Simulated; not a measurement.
# OTaCa3, a composed functional: a self-consistent calculation at fixed positions

Program: an electronic-structure code (development build), plane waves with its own PAW datasets. The cell is a known structure type with other elements put in, then strained and with its atoms displaced. It was generated, and needn't be a real material.

## Input

Lengths are in Å, energies in eV and positions fractional. Keys for the starting density, mixing and convergence are left out.

```yaml
crystal:
  lattice:
    - [4.780408, -0.00145, 0.024081]
    - [-0.00145, 4.754501, -0.07093]
    - [0.024081, -0.07093, 4.736227]
  atoms:
    - { symbol: O, position: [0.469675, 0.489717, 0.487512] }
    - { symbol: Ta, position: [0.938301, 0.034272, 0.906305] }
    - { symbol: Ca, position: [0.016517, 0.536657, 0.506475] }
    - { symbol: Ca, position: [0.456328, 0.969771, 0.466527] }
    - { symbol: Ca, position: [0.532377, 0.454293, 0.911842] }
kpoints:
  mp_grid: { grid: [2, 2, 2], shift: [0, 0, 0] }
magnetization:
  spin_polarized: false
scf:
  occupations: { method: fermi_dirac }
hamiltonian:
  pseudopotentials: { kind: paw }
  xc: { exchange: pbesol, correlation: pbesol, exx: { coeff: 0.225 } }
basis:
  ecutwfc: 420
```

## Result

The hybrid ran on the mesh above. Its free energy and density were then corrected to a 4×4×4 mesh, by adding the change that a PBEsol run showed between the two meshes.

- Free energy: -15797.6983 eV per cell, -3159.5397 eV per atom (its zero depends on the PAW datasets)
- Valence electrons: 49
- k-points at the start of the run: 8
- Spin: not polarised

Electrons near each atom are the smooth valence density's integral over a sphere (radii in Å: O 0.95, Ta 1.40, Ca 1.40). The spheres may overlap, only waves up to 11 Å⁻¹ are summed, and the values aren't ionic charges.

| Atom | Electrons |
|---|---|
| O 1 | 5.73 |
| Ta 2 | 11.00 |
| Ca 3 | 8.69 |
| Ca 4 | 8.63 |
| Ca 5 | 8.82 |

Long-wave Fourier components of the smooth valence density, as its integral over the cell times exp(-iG·r), in electrons:

| h k l | d, Å | Re | Im |
|---|---|---|---|
| 1 0 0 | 4.780 | -3.60 | 1.34 |
| 0 1 0 | 4.753 | -3.21 | -1.41 |
| 0 0 1 | 4.734 | -5.97 | 7.74 |
| 0 1 -1 | 3.405 | 3.95 | -4.79 |
| 1 0 1 | 3.381 | 2.34 | 9.00 |
| 1 -1 0 | 3.371 | 3.87 | 0.59 |
| 1 1 0 | 3.370 | 6.95 | 2.31 |
| 1 0 -1 | 3.347 | 7.51 | 4.05 |
| 0 1 1 | 3.305 | 7.58 | -5.10 |
| 1 -1 1 | 2.784 | 13.4 | 6.84 |
| 1 1 -1 | 2.764 | 15.6 | -5.76 |
| 1 1 1 | 2.727 | 12.9 | 6.98 |
| 1 -1 -1 | 2.710 | 14.0 | -4.38 |
| 2 0 0 | 2.390 | 19.5 | 4.48 |

This state isn't known to be the ground state.
